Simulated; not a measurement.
# Ba2BiYO6, a composed functional: a self-consistent calculation at fixed positions

Program: an electronic-structure code (development build), plane waves with its own PAW datasets. The cell is a slab in vacuum. It was generated, and needn't be a real material.

## Input

Lengths are in Å, energies in eV and positions fractional. Keys for the starting density, mixing and convergence are left out.

```yaml
crystal:
  lattice:
    - [6.022989, 0.0, 0.0]
    - [3.039408, -5.307836, 0.0]
    - [0.0, 0.0, 13.340886]
  atoms:
    - { symbol: Ba, position: [0.325832, 0.25911, 0.033523] }
    - { symbol: Ba, position: [0.009537, 0.959656, 0.24089] }
    - { symbol: Bi, position: [0.323315, 0.307736, 0.330314] }
    - { symbol: "Y", position: [0.622388, 0.632344, 0.138803] }
    - { symbol: O, position: [0.434595, 0.51136, 0.231972] }
    - { symbol: O, position: [0.275826, 0.773949, 0.04294] }
    - { symbol: O, position: [0.776542, 0.813146, 0.03869] }
    - { symbol: O, position: [0.987322, 0.469708, 0.22865] }
    - { symbol: O, position: [0.77973, 0.312808, 0.041449] }
    - { symbol: O, position: [0.469746, 0.949639, 0.236915] }
kpoints:
  mp_grid: { grid: [4, 4, 1], shift: [0.0, 0.0, 0.0] }
magnetization:
  spin_polarized: false
scf:
  occupations: { method: gaussian, width: 0.2267 }
  lower_state_search: "off"
hamiltonian:
  pseudopotentials: { kind: paw }
  xc:
    exchange: { pbe: { weight: 1.0, kappa: 1.276, mu: 0.2544 } }
    correlation: pbesol
basis:
  ecutwfc: 420
```

## Result

- Free energy: -31819.1736 eV per cell, -3181.9174 eV per atom (its zero depends on the PAW datasets)
- Energy extrapolated to zero smearing: -31819.0505 eV per cell
- Valence electrons: 82
- k-points at the start of the run: 10
- Spin: not polarised

Electrons near each atom are the smooth valence density's integral over a sphere (radii in Å: Ba 1.40, Bi 1.40, Y 1.40, O 0.95). The spheres may overlap, only waves up to 11 Å⁻¹ are summed, and the values aren't ionic charges.

| Atom | Electrons |
|---|---|
| Ba 1 | 7.30 |
| Ba 2 | 7.34 |
| Bi 3 | 12.80 |
| Y 4 | 9.40 |
| O 5 | 5.69 |
| O 6 | 5.43 |
| O 7 | 5.43 |
| O 8 | 5.59 |
| O 9 | 5.46 |
| O 10 | 5.61 |

Long-wave Fourier components of the smooth valence density, as the integral over the cell of the density times exp(-iG·r), in electrons:

| h k l | d, Å | Re | Im |
|---|---|---|---|
| 0 0 1 | 13.341 | 29.0 | -54.1 |
| 0 0 2 | 6.670 | -10.8 | -14.6 |
| 0 1 0 | 5.308 | -8.62 | -2.98 |
| 1 1 0 | 5.250 | -7.06 | 0.68 |
| 1 0 0 | 5.227 | -11.5 | -8.14 |
| 0 1 1 | 4.932 | -3.55 | 15.4 |
| 0 1 -1 | 4.932 | 0.61 | 1.15 |
| 1 1 1 | 4.886 | 3.51 | -2.29 |
| 1 1 -1 | 4.886 | 3.18 | -13.3 |
| 1 0 1 | 4.867 | -10.5 | 16.0 |
| 1 0 -1 | 4.867 | 5.01 | 0.15 |
| 0 0 3 | 4.447 | 14.5 | 3.37 |
| 0 1 2 | 4.153 | 17.0 | 3.89 |
| 0 1 -2 | 4.153 | -10.5 | -1.11 |

This state isn't known to be the ground state.
